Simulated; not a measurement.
# Nd2Ge2, PBE: a self-consistent calculation at fixed positions

Program: an electronic-structure code (development build), plane waves with its own PAW datasets. The cell is a known structure type with other elements put in, then strained and with its atoms displaced. It was generated, and needn't be a real material.

## Input

Lengths are in Å, energies in eV and positions fractional. Keys for the starting density, mixing and convergence are left out.

```yaml
crystal:
  lattice:
    - [4.272824, -0.077976, -0.016893]
    - [2.249228, -6.199479, -0.007074]
    - [0.016984, 0.000954, -4.26267]
  atoms:
    - { symbol: Nd, position: [0.351059, 0.305857, 0.746532] }
    - { symbol: Nd, position: [0.669257, 0.689452, 0.230356] }
    - { symbol: Ge, position: [0.059066, 0.888266, 0.753489] }
    - { symbol: Ge, position: [0.942811, 0.124269, 0.249374] }
kpoints:
  mp_grid: { grid: [5, 3, 4], shift: [0.0, 0.0, 0.5] }
magnetization:
  spin_polarized: false
scf:
  occupations: { method: fermi_dirac }
  lower_state_search: "off"
hamiltonian:
  pseudopotentials: { kind: paw }
  xc: pbe
basis:
  ecutwfc: 420
```

## Result

- Free energy: -23251.0442 eV per cell, -5812.7610 eV per atom (its zero depends on the PAW datasets)
- Energy extrapolated to zero smearing: -23250.4009 eV per cell
- Valence electrons: 56
- k-points at the start of the run: 30
- Spin: not polarised

Electrons near each atom are the smooth valence density's integral over a sphere (radii in Å: Nd 1.40, Ge 1.40). The spheres may overlap, only waves up to 11 Å⁻¹ are summed, and the values aren't ionic charges.

| Atom | Electrons |
|---|---|
| Nd 1 | 11.49 |
| Nd 2 | 11.47 |
| Ge 3 | 12.95 |
| Ge 4 | 12.96 |

Long-wave Fourier components of the smooth valence density, as the integral over the cell of the density times exp(-iG·r), in electrons:

| h k l | d, Å | Re | Im |
|---|---|---|---|
| 0 1 0 | 6.157 | 10.5 | -0.86 |
| 0 0 1 | 4.263 | 1.24 | 0.07 |
| 1 1 0 | 4.081 | 10.3 | -0.42 |
| 1 0 0 | 3.990 | 11.3 | 0.49 |
| 0 1 -1 | 3.506 | -0.26 | 0.42 |
| 0 1 1 | 3.504 | 0.07 | 1.94 |
| 0 2 0 | 3.079 | -8.49 | -0.42 |
| 1 2 0 | 3.015 | 21.0 | -1.14 |
| 1 1 1 | 2.959 | -17.5 | 0.12 |
| 1 1 -1 | 2.937 | 17.0 | -1.45 |
| 1 0 1 | 2.924 | 17.2 | -0.02 |
| 1 -1 0 | 2.907 | 20.6 | -0.68 |
| 1 0 -1 | 2.902 | -17.2 | 1.44 |
| 0 2 -1 | 2.497 | 23.5 | -1.47 |

This state isn't known to be the ground state. Spin polarisation was switched off, and a magnetic state may lie much lower.
